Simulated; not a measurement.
# Cd6Lu2, r2SCAN: a self-consistent calculation at fixed positions

Program: an electronic-structure code (development build), plane waves with its own PAW datasets. The cell is strained, with displaced atoms. It was generated, and needn't be a real material.

## Input

Lengths are in Å, energies in eV and positions fractional. Keys for the starting density, mixing and convergence are left out.

```yaml
crystal:
  lattice:
    - [3.644805, 5.358207, 0.198351]
    - [3.526942, -5.27819, -0.135403]
    - [-0.042062, -0.151407, -4.769151]
  atoms:
    - { symbol: Cd, position: [0.356016, 0.093742, 0.785267] }
    - { symbol: Cd, position: [0.690221, 0.857597, 0.232575] }
    - { symbol: Cd, position: [0.154701, 0.306275, 0.272434] }
    - { symbol: Cd, position: [0.910874, 0.690879, 0.771227] }
    - { symbol: Lu, position: [0.35784, 0.65204, 0.762385] }
    - { symbol: Lu, position: [0.63862, 0.374449, 0.288619] }
    - { symbol: Cd, position: [0.826087, 0.130754, 0.744333] }
    - { symbol: Cd, position: [0.16818, 0.772627, 0.285636] }
kpoints:
  mp_grid: { grid: [3, 3, 4], shift: [0.5, 0.5, 0.5] }
magnetization:
  spin_polarized: false
scf:
  occupations: { method: fermi_dirac }
  lower_state_search: "off"
hamiltonian:
  pseudopotentials: { kind: paw }
  xc: r2scan
basis:
  ecutwfc: 500
```

## Result

- Free energy: -79097.4223 eV per cell, -9887.1778 eV per atom (its zero depends on the PAW datasets)
- Energy extrapolated to zero smearing: -79097.3490 eV per cell
- Valence electrons: 170
- k-points at the start of the run: 18
- Spin: not polarised

Electrons near each atom are the smooth valence density's integral over a sphere (radii in Å: Cd 1.40, Lu 1.40). The spheres may overlap, only waves up to 11 Å⁻¹ are summed, and the values aren't ionic charges.

| Atom | Electrons |
|---|---|
| Cd 1 | 18.85 |
| Cd 2 | 18.85 |
| Cd 3 | 18.80 |
| Cd 4 | 18.86 |
| Lu 5 | 22.89 |
| Lu 6 | 22.78 |
| Cd 7 | 18.79 |
| Cd 8 | 18.90 |

Long-wave Fourier components of the smooth valence density, as its integral over the cell times exp(-iG·r), in electrons:

| h k l | d, Å | Re | Im |
|---|---|---|---|
| 1 0 0 | 6.002 | -3.70 | -2.73 |
| 0 1 0 | 5.884 | -0.48 | 10.9 |
| 1 -1 0 | 5.309 | -6.87 | -0.12 |
| 0 0 1 | 4.762 | -2.35 | 0.70 |
| 1 0 -1 | 3.823 | -10.0 | -0.82 |
| 0 1 1 | 3.740 | -5.61 | 17.9 |
| 0 1 -1 | 3.664 | 16.3 | -8.05 |
| 1 -1 -1 | 3.661 | 7.54 | 13.4 |
| 1 0 1 | 3.644 | 5.72 | -0.07 |
| 1 1 0 | 3.585 | 10.8 | 11.8 |
| 1 -1 1 | 3.439 | -2.37 | -9.29 |
| 2 -1 0 | 3.201 | 3.28 | 11.6 |
| 1 -2 0 | 3.147 | 0.73 | 16.9 |
| 2 0 0 | 3.001 | -33.4 | 2.84 |

This state isn't known to be the ground state.
